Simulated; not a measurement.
# Au4InP, a composed functional: a self-consistent calculation at fixed positions

Program: an electronic-structure code (development build), plane waves with its own PAW datasets. The cell is a known structure type with other elements put in, at an estimated volume. It was generated, and needn't be a real material.

## Input

Lengths are in Å, energies in eV and positions fractional. Keys for the starting density, mixing and convergence are left out.

```yaml
crystal:
  lattice:
    - [0.0, 5.566379, 0.0]
    - [5.566379, 0.0, 0.0]
    - [2.78319, 2.78319, -4.483395]
  atoms:
    - { symbol: Au, position: [0.3691, 0.4359, 0.7396] }
    - { symbol: Au, position: [0.5641, 0.1087, 0.2604] }
    - { symbol: Au, position: [0.8913, 0.8245, 0.7396] }
    - { symbol: Au, position: [0.1755, 0.6309, 0.2604] }
    - { symbol: In, position: [0.0, 0.0, 0.0] }
    - { symbol: P, position: [0.25, 0.75, 0.5] }
kpoints:
  mp_grid: { grid: [4, 4, 4], shift: [0.0, 0.0, 0.0] }
magnetization:
  spin_polarized: false
scf:
  occupations: { method: fermi_dirac }
  lower_state_search: "off"
hamiltonian:
  pseudopotentials: { kind: paw }
  xc: { exchange: { pbe: 0.29, rpbe: 0.71 }, correlation: pbe }
basis:
  ecutwfc: 420
```

## Result

- Free energy: -58992.8199 eV per cell, -9832.1367 eV per atom (its zero depends on the PAW datasets)
- Energy extrapolated to zero smearing: -58992.7584 eV per cell
- Valence electrons: 94
- k-points at the start of the run: 14
- Spin: not polarised

Electrons near each atom are the smooth valence density's integral over a sphere (radii in Å: Au 1.40, In 1.40, P 1.39). The spheres may overlap, only waves up to 11 Å⁻¹ are summed, and the values aren't ionic charges.

| Atom | Electrons |
|---|---|
| Au 1 | 18.17 |
| Au 2 | 18.17 |
| Au 3 | 18.17 |
| Au 4 | 18.17 |
| In 5 | 11.97 |
| P 6 | 7.52 |

Long-wave Fourier components of the smooth valence density, as its integral over the cell times exp(-iG·r), in electrons:

| h k l | d, Å | Re | Im |
|---|---|---|---|
| 0 1 0 | 4.729 | 4.39 | 12.6 |
| 0 1 1 | 4.729 | 4.39 | -12.6 |
| 1 0 0 | 4.729 | 4.39 | -12.6 |
| 1 0 1 | 4.729 | 4.39 | 12.6 |
| 0 0 1 | 4.483 | 2.80 | 0.00 |
| 1 1 1 | 3.936 | 5.08 | 0.00 |
| 1 -1 0 | 3.936 | 5.08 | 0.00 |
| 1 1 2 | 2.958 | 9.22 | -43.1 |
| 1 1 0 | 2.958 | 9.22 | 43.1 |
| 1 -1 1 | 2.958 | 9.22 | 43.1 |
| 1 -1 -1 | 2.958 | 9.22 | -43.1 |
| 0 2 1 | 2.783 | -29.7 | 0.00 |
| 2 0 1 | 2.783 | -29.7 | 0.00 |
| 0 1 2 | 2.633 | 10.9 | -4.25 |

This state isn't known to be the ground state.
